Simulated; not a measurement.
# Cs2Pb2F6, r2SCANh: a self-consistent calculation at fixed positions

Program: an electronic-structure code (development build), plane waves with its own PAW datasets. The cell is strained, with displaced atoms. It was generated, and needn't be a real material.

## Input

Lengths are in Å, energies in eV and positions fractional. Keys for the starting density, mixing and convergence are left out.

```yaml
crystal:
  lattice:
    - [3.397178, 1.934028, 5.349948]
    - [-3.591994, 2.033914, 5.437362]
    - [-0.010904, -3.903183, 5.369821]
  atoms:
    - { symbol: Cs, position: [0.229619, 0.213903, 0.260835] }
    - { symbol: Cs, position: [0.725895, 0.760314, 0.757152] }
    - { symbol: Pb, position: [0.996813, 0.983615, 0.003722] }
    - { symbol: Pb, position: [0.472966, 0.480039, 0.511019] }
    - { symbol: F, position: [0.793073, 0.697023, 0.279875] }
    - { symbol: F, position: [0.264174, 0.775644, 0.708846] }
    - { symbol: F, position: [0.691675, 0.292802, 0.765989] }
    - { symbol: F, position: [0.763417, 0.193165, 0.2795] }
    - { symbol: F, position: [0.180581, 0.274719, 0.819149] }
    - { symbol: F, position: [0.287785, 0.770329, 0.181943] }
kpoints:
  mp_grid: { grid: [2, 2, 2], shift: [0, 0, 0] }
magnetization:
  spin_polarized: false
scf:
  occupations: { method: fermi_dirac }
hamiltonian:
  pseudopotentials: { kind: paw }
  xc: r2scanh
basis:
  ecutwfc: 500
```

## Result

The hybrid ran on the mesh above. Its free energy and density were then corrected to a 3×3×3 mesh, by adding the change that an r2SCAN run showed between the two meshes.

- Free energy: -40078.4180 eV per cell, -4007.8418 eV per atom (its zero depends on the PAW datasets)
- Valence electrons: 88
- k-points at the start of the run: 8
- Spin: not polarised

Electrons near each atom are the smooth valence density's integral over a sphere (radii in Å: Cs 1.40, Pb 1.40, F 0.96). The spheres may overlap, only waves up to 11 Å⁻¹ are summed, and the values aren't ionic charges.

| Atom | Electrons |
|---|---|
| Cs 1 | 6.68 |
| Cs 2 | 6.68 |
| Pb 3 | 11.84 |
| Pb 4 | 11.77 |
| F 5 | 6.70 |
| F 6 | 6.71 |
| F 7 | 6.71 |
| F 8 | 6.72 |
| F 9 | 6.73 |
| F 10 | 6.73 |

Long-wave Fourier components of the smooth valence density, as the integral over the cell of the density times exp(-iG·r), in electrons:

| h k l | d, Å | Re | Im |
|---|---|---|---|
| 0 1 0 | 5.743 | 1.14 | 0.15 |
| 1 0 0 | 5.537 | 0.66 | -1.48 |
| 0 0 1 | 5.516 | 1.97 | 0.45 |
| 1 1 1 | 5.384 | -0.44 | -1.47 |
| 0 1 1 | 4.822 | 21.0 | -3.70 |
| 1 0 1 | 4.801 | 22.0 | -6.32 |
| 1 1 0 | 4.774 | 21.9 | -1.89 |
| 1 -1 0 | 3.493 | 12.5 | -0.67 |
| 0 1 -1 | 3.464 | 13.0 | 3.86 |
| 1 2 1 | 3.405 | 12.0 | 3.36 |
| 1 0 -1 | 3.380 | 12.5 | 0.15 |
| 1 1 2 | 3.318 | 11.3 | -5.36 |
| 2 1 1 | 3.311 | 11.9 | 5.51 |
| 1 -1 1 | 2.976 | 0.32 | 0.72 |

This state isn't known to be the ground state.
